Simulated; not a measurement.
# Tm4In4, a composed functional: a self-consistent calculation at fixed positions

Program: an electronic-structure code (development build), plane waves with its own PAW datasets. The cell is strained, with displaced atoms. It was generated, and needn't be a real material.

## Input

Lengths are in Å, energies in eV and positions fractional. Keys for the starting density, mixing and convergence are left out.

```yaml
crystal:
  lattice:
    - [3.70167, 3.778677, -3.86488]
    - [-3.779096, 3.744978, 3.753755]
    - [3.801652, -0.094275, 3.870587]
  atoms:
    - { symbol: Tm, position: [0.255655, 0.242167, 0.499] }
    - { symbol: Tm, position: [0.748749, 0.762692, 0.486366] }
    - { symbol: Tm, position: [0.510094, 0.02358, 0.992427] }
    - { symbol: Tm, position: [0.989187, 0.503536, 0.009202] }
    - { symbol: In, position: [0.995013, 2.1e-05, 0.016473] }
    - { symbol: In, position: [0.492718, 0.495929, 0.999389] }
    - { symbol: In, position: [0.76212, 0.260439, 0.486904] }
    - { symbol: In, position: [0.249611, 0.738669, 0.495586] }
kpoints:
  mp_grid: { grid: [3, 3, 4], shift: [0.5, 0.5, 0.5] }
magnetization:
  spin_polarized: false
scf:
  occupations: { method: gaussian, width: 0.122 }
  lower_state_search: "off"
hamiltonian:
  pseudopotentials: { kind: paw }
  xc: { exchange: slater, correlation: lyp }
basis:
  ecutwfc: 420
```

## Result

- Free energy: -71961.7282 eV per cell, -8995.2160 eV per atom (its zero depends on the PAW datasets)
- Energy extrapolated to zero smearing: -71961.4657 eV per cell
- Valence electrons: 144
- k-points at the start of the run: 18
- Spin: not polarised

Electrons near each atom are the smooth valence density's integral over a sphere (radii in Å: Tm 1.40, In 1.40). The spheres may overlap, only waves up to 11 Å⁻¹ are summed, and the values aren't ionic charges.

| Atom | Electrons |
|---|---|
| Tm 1 | 20.88 |
| Tm 2 | 20.88 |
| Tm 3 | 20.88 |
| Tm 4 | 20.87 |
| In 5 | 11.53 |
| In 6 | 11.52 |
| In 7 | 11.53 |
| In 8 | 11.50 |

Long-wave Fourier components of the smooth valence density, as its integral over the cell times exp(-iG·r), in electrons:

| h k l | d, Å | Re | Im |
|---|---|---|---|
| 1 0 0 | 6.165 | -0.01 | 2.52 |
| 0 1 0 | 6.131 | 0.90 | -2.92 |
| 0 0 1 | 5.422 | 0.00 | -4.31 |
| 1 -1 0 | 5.338 | 0.02 | -2.02 |
| 1 0 -1 | 4.153 | -2.04 | 5.41 |
| 0 1 -1 | 4.099 | -2.39 | -3.32 |
| 0 1 1 | 4.025 | -0.20 | -1.60 |
| 1 0 1 | 3.995 | 1.99 | -0.60 |
| 1 -1 -1 | 3.838 | -34.5 | -2.06 |
| 1 -1 1 | 3.770 | -34.1 | -4.74 |
| 1 1 0 | 3.760 | -34.2 | 4.26 |
| 2 -1 0 | 3.224 | -3.48 | -2.21 |
| 1 -2 0 | 3.209 | 6.80 | -1.64 |
| 1 1 -1 | 3.142 | 0.54 | 3.02 |

This state isn't known to be the ground state.
